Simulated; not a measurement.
# ErRu2Si2, r2SCAN: a self-consistent calculation at fixed positions

Program: an electronic-structure code (development build), plane waves with its own PAW datasets. The cell is a known structure type with other elements put in, at an estimated volume. It was generated, and needn't be a real material.

## Input

Lengths are in Å, energies in eV and positions fractional. Keys for the starting density, mixing and convergence are left out.

```yaml
crystal:
  lattice:
    - [0.0, 4.12768672, 0.0]
    - [4.12768672, 0.0, 0.0]
    - [2.06384336, 2.06384336, -4.73640529]
  atoms:
    - { symbol: Er, position: [0.0, 0.0, 0.0] }
    - { symbol: Ru, position: [0.75, 0.25, 0.5] }
    - { symbol: Ru, position: [0.25, 0.75, 0.5] }
    - { symbol: Si, position: [0.375, 0.375, 0.25] }
    - { symbol: Si, position: [0.625, 0.625, 0.75] }
kpoints:
  mp_grid: { grid: [5, 5, 4], shift: [0.5, 0.5, 0.5] }
magnetization:
  spin_polarized: false
scf:
  occupations: { method: methfessel_paxton, width: 0.0966 }
hamiltonian:
  pseudopotentials: { kind: paw }
  xc: r2scan
basis:
  ecutwfc: 500
```

## Result

- Free energy: -25160.3158 eV per cell, -5032.0632 eV per atom (its zero depends on the PAW datasets)
- Energy extrapolated to zero smearing: -25160.3079 eV per cell
- Valence electrons: 62
- k-points at the start of the run: 50 (the crystal's symmetry wasn't imposed)
- Spin: not polarised

Electrons near each atom are the smooth valence density's integral over a sphere (radii in Å: Er 1.40, Ru 1.40, Si 1.40). The spheres may overlap, only waves up to 11 Å⁻¹ are summed, and the values aren't ionic charges.

| Atom | Electrons |
|---|---|
| Er 1 | 19.97 |
| Ru 2 | 15.52 |
| Ru 3 | 15.52 |
| Si 4 | 4.06 |
| Si 5 | 4.06 |

Long-wave Fourier components of the smooth valence density, as its integral over the cell times exp(-iG·r), in electrons:

| h k l | d, Å | Re | Im |
|---|---|---|---|
| 0 0 1 | 4.736 | -7.89 | 0.00 |
| 0 1 0 | 3.784 | 14.0 | 0.00 |
| 0 1 1 | 3.784 | 14.0 | 0.00 |
| 1 0 0 | 3.784 | 14.0 | 0.00 |
| 1 0 1 | 3.784 | 14.0 | 0.00 |
| 1 1 1 | 2.919 | -2.61 | 0.00 |
| 1 -1 0 | 2.919 | -2.61 | 0.00 |
| 0 1 2 | 2.508 | 13.5 | 0.00 |
| 0 1 -1 | 2.508 | 13.5 | 0.00 |
| 1 0 2 | 2.508 | 13.5 | 0.00 |
| 1 0 -1 | 2.508 | 13.5 | 0.00 |
| 1 1 0 | 2.485 | 28.4 | 0.00 |
| 1 1 2 | 2.485 | 28.4 | 0.00 |
| 1 -1 1 | 2.485 | 28.4 | 0.00 |

This state isn't known to be the ground state.
